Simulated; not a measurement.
# LaAlO3, a composed functional: a self-consistent calculation at fixed positions

Program: an electronic-structure code (development build), plane waves with its own PAW datasets. The cell is a slab in vacuum. It was generated, and needn't be a real material.

## Input

Lengths are in Å, energies in eV and positions fractional. Keys for the starting density, mixing and convergence are left out.

```yaml
crystal:
  lattice:
    - [5.451615, 0.0, 0.0]
    - [-0.061497, 3.810587, 0.0]
    - [0.0, 0.0, 12.259846]
  atoms:
    - { symbol: La, position: [0.883906, 0.989928, 0.04977] }
    - { symbol: Al, position: [0.334853, 0.477351, 0.051772] }
    - { symbol: O, position: [0.130739, 0.534423, 0.166879] }
    - { symbol: O, position: [0.663415, 0.47955, 0.160335] }
    - { symbol: O, position: [0.377033, 0.94665, 0.039185] }
kpoints:
  mp_grid: { grid: [4, 5, 1], shift: [0.5, 0.0, 0.0] }
magnetization:
  spin_polarized: false
scf:
  occupations: { method: fermi_dirac }
  lower_state_search: "off"
hamiltonian:
  pseudopotentials: { kind: paw }
  xc: { exchange: r2scan, correlation: pbe }
basis:
  ecutwfc: 500
```

## Result

- Free energy: -8510.6594 eV per cell, -1702.1319 eV per atom (its zero depends on the PAW datasets)
- Energy extrapolated to zero smearing: -8510.6291 eV per cell
- Valence electrons: 32
- k-points at the start of the run: 10
- Spin: not polarised

Electrons near each atom are the smooth valence density's integral over a sphere (radii in Å: La 1.40, Al 1.40, O 0.95). The spheres may overlap, only waves up to 11 Å⁻¹ are summed, and the values aren't ionic charges.

| Atom | Electrons |
|---|---|
| La 1 | 8.08 |
| Al 2 | 2.99 |
| O 3 | 5.56 |
| O 4 | 5.46 |
| O 5 | 5.70 |

Long-wave Fourier components of the smooth valence density, as its integral over the cell times exp(-iG·r), in electrons:

| h k l | d, Å | Re | Im |
|---|---|---|---|
| 0 0 1 | 12.260 | 23.9 | -15.9 |
| 0 0 2 | 6.130 | 7.67 | -18.9 |
| 1 0 0 | 5.451 | 1.61 | 0.26 |
| 1 0 1 | 4.981 | 1.46 | -1.33 |
| 1 0 -1 | 4.981 | 0.15 | 1.27 |
| 0 0 3 | 4.087 | -2.30 | -10.0 |
| 1 0 2 | 4.073 | 0.17 | -1.95 |
| 1 0 -2 | 4.073 | -1.57 | 0.50 |
| 0 1 0 | 3.811 | -0.62 | 2.39 |
| 0 1 1 | 3.639 | 4.60 | 8.09 |
| 0 1 -1 | 3.639 | 2.90 | -3.98 |
| 1 0 3 | 3.270 | -0.99 | -1.45 |
| 1 0 -3 | 3.270 | -1.79 | -1.41 |
| 0 1 2 | 3.236 | 12.7 | 5.33 |

This state isn't known to be the ground state.
